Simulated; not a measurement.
# HoRh3B, r2SCAN: a self-consistent calculation at fixed positions

Program: an electronic-structure code (development build), plane waves with its own PAW datasets. The cell is disordered. It was generated, and needn't be a real material.

## Input

Lengths are in Å, energies in eV and positions fractional. Keys for the starting density, mixing and convergence are left out.

```yaml
crystal:
  lattice:
    - [4.059859, -0.331559, -0.605526]
    - [0.821804, 4.71715, 0.141142]
    - [0.501244, 0.294175, 4.086584]
  atoms:
    - { symbol: Ho, position: [0.954725, 0.466909, 0.590793] }
    - { symbol: Rh, position: [0.389894, 0.304025, 0.126287] }
    - { symbol: Rh, position: [0.609492, 0.987753, 0.623684] }
    - { symbol: Rh, position: [0.24526, 0.818378, 0.064976] }
    - { symbol: B, position: [0.899707, 0.166449, 0.132438] }
kpoints:
  mp_grid: { grid: [5, 4, 5], shift: [0.0, 0.0, 0.0] }
magnetization:
  spin_polarized: false
scf:
  occupations: { method: fermi_dirac }
  lower_state_search: standard
hamiltonian:
  pseudopotentials: { kind: paw }
  xc: r2scan
basis:
  ecutwfc: 500
```

## Result

- Free energy: -30730.2999 eV per cell, -6146.0600 eV per atom (its zero depends on the PAW datasets)
- Energy extrapolated to zero smearing: -30730.0765 eV per cell
- Valence electrons: 75
- k-points at the start of the run: 51
- Spin: not polarised

Electrons near each atom are the smooth valence density's integral over a sphere (radii in Å: Ho 1.40, Rh 1.40, B 1.15). The spheres may overlap, only waves up to 11 Å⁻¹ are summed, and the values aren't ionic charges.

| Atom | Electrons |
|---|---|
| Ho 1 | 19.07 |
| Rh 2 | 16.71 |
| Rh 3 | 16.30 |
| Rh 4 | 16.44 |
| B 5 | 2.85 |

Long-wave Fourier components of the smooth valence density, as its integral over the cell times exp(-iG·r), in electrons:

| h k l | d, Å | Re | Im |
|---|---|---|---|
| 0 1 0 | 4.736 | -0.52 | -4.83 |
| 1 0 0 | 4.099 | -2.73 | -7.47 |
| 0 0 1 | 4.094 | -0.39 | 1.91 |
| 0 1 1 | 3.306 | 2.22 | 3.71 |
| 1 1 0 | 3.248 | -13.9 | 5.46 |
| 1 -1 0 | 2.970 | -21.6 | -2.50 |
| 1 0 -1 | 2.960 | 5.56 | -28.0 |
| 0 1 -1 | 2.924 | 8.59 | 2.19 |
| 1 0 1 | 2.837 | -24.1 | -15.2 |
| 1 1 1 | 2.610 | 24.6 | -9.46 |
| 1 -1 -1 | 2.538 | 20.7 | 3.18 |
| 1 1 -1 | 2.483 | 16.1 | 15.7 |
| 0 2 0 | 2.368 | 6.00 | 16.8 |
| 1 -1 1 | 2.289 | 4.12 | -20.9 |

This state isn't known to be the ground state.
